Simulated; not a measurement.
# Pb2Bi2Cl2O3, a composed functional: a self-consistent calculation at fixed positions

Program: an electronic-structure code (development build), plane waves with its own PAW datasets. The cell is a crystal's, with a point defect. It was generated, and needn't be a real material.

## Input

Lengths are in Å, energies in eV and positions fractional. Keys for the starting density, mixing and convergence are left out.

```yaml
crystal:
  lattice:
    - [-5.48416, -0.002527, 0.063761]
    - [-0.002503, -5.467275, -0.034134]
    - [2.671685, 0.0393, 6.06352]
  atoms:
    - { symbol: Pb, position: [0.418937, 0.726298, 0.775652] }
    - { symbol: Pb, position: [0.625949, 0.2482, 0.269097] }
    - { symbol: Bi, position: [0.059406, 0.719053, 0.166212] }
    - { symbol: Bi, position: [0.961392, 0.280815, 0.849274] }
    - { symbol: Cl, position: [0.756608, 0.795407, 0.525405] }
    - { symbol: Cl, position: [0.230953, 0.232827, 0.571087] }
    - { symbol: O, position: [0.262071, 0.534219, 0.981256] }
    - { symbol: O, position: [0.232036, 0.992656, 0.99668] }
    - { symbol: O, position: [0.770873, 0.497315, 0.997683] }
kpoints:
  mp_grid: { grid: [2, 2, 2], shift: [0, 0, 0] }
magnetization:
  spin_polarized: false
scf:
  occupations: { method: fermi_dirac }
hamiltonian:
  pseudopotentials: { kind: paw }
  xc: { preset: r2scan0, exx: 0.352 }
basis:
  ecutwfc: 500
```

## Result

The hybrid ran on the mesh above. Its free energy and density were then corrected to a 4×4×3 mesh, by adding the change that an r2SCAN run showed between the two meshes.

- Free energy: -52519.2613 eV per cell, -5835.4735 eV per atom (its zero depends on the PAW datasets)
- Valence electrons: 90
- k-points at the start of the run: 8
- Spin: not polarised

Electrons near each atom are the smooth valence density's integral over a sphere (radii in Å: Pb 1.40, Bi 1.40, Cl 1.28, O 0.95). The spheres may overlap, only waves up to 11 Å⁻¹ are summed, and the values aren't ionic charges.

| Atom | Electrons |
|---|---|
| Pb 1 | 11.94 |
| Pb 2 | 11.75 |
| Bi 3 | 12.99 |
| Bi 4 | 12.98 |
| Cl 5 | 6.25 |
| Cl 6 | 6.27 |
| O 7 | 5.83 |
| O 8 | 5.70 |
| O 9 | 5.90 |

Long-wave Fourier components of the smooth valence density, as its integral over the cell times exp(-iG·r), in electrons:

| h k l | d, Å | Re | Im |
|---|---|---|---|
| 0 0 1 | 6.094 | 19.5 | 3.67 |
| 0 1 0 | 5.467 | -9.08 | 1.16 |
| 1 0 0 | 5.044 | 6.62 | -4.49 |
| 1 0 -1 | 4.957 | 2.21 | -6.37 |
| 0 1 -1 | 4.095 | -8.22 | 4.34 |
| 0 1 1 | 4.044 | -9.81 | 1.33 |
| 1 -1 0 | 3.715 | -10.9 | -1.00 |
| 1 1 0 | 3.700 | 7.13 | -5.46 |
| 1 1 -1 | 3.684 | -17.8 | -3.95 |
| 1 -1 -1 | 3.661 | 14.7 | -9.92 |
| 1 0 1 | 3.301 | 15.5 | -8.04 |
| 1 0 -2 | 3.229 | 12.0 | -1.13 |
| 0 0 2 | 3.047 | -1.81 | 2.18 |
| 1 -1 1 | 2.838 | -33.1 | 2.40 |

This state isn't known to be the ground state.
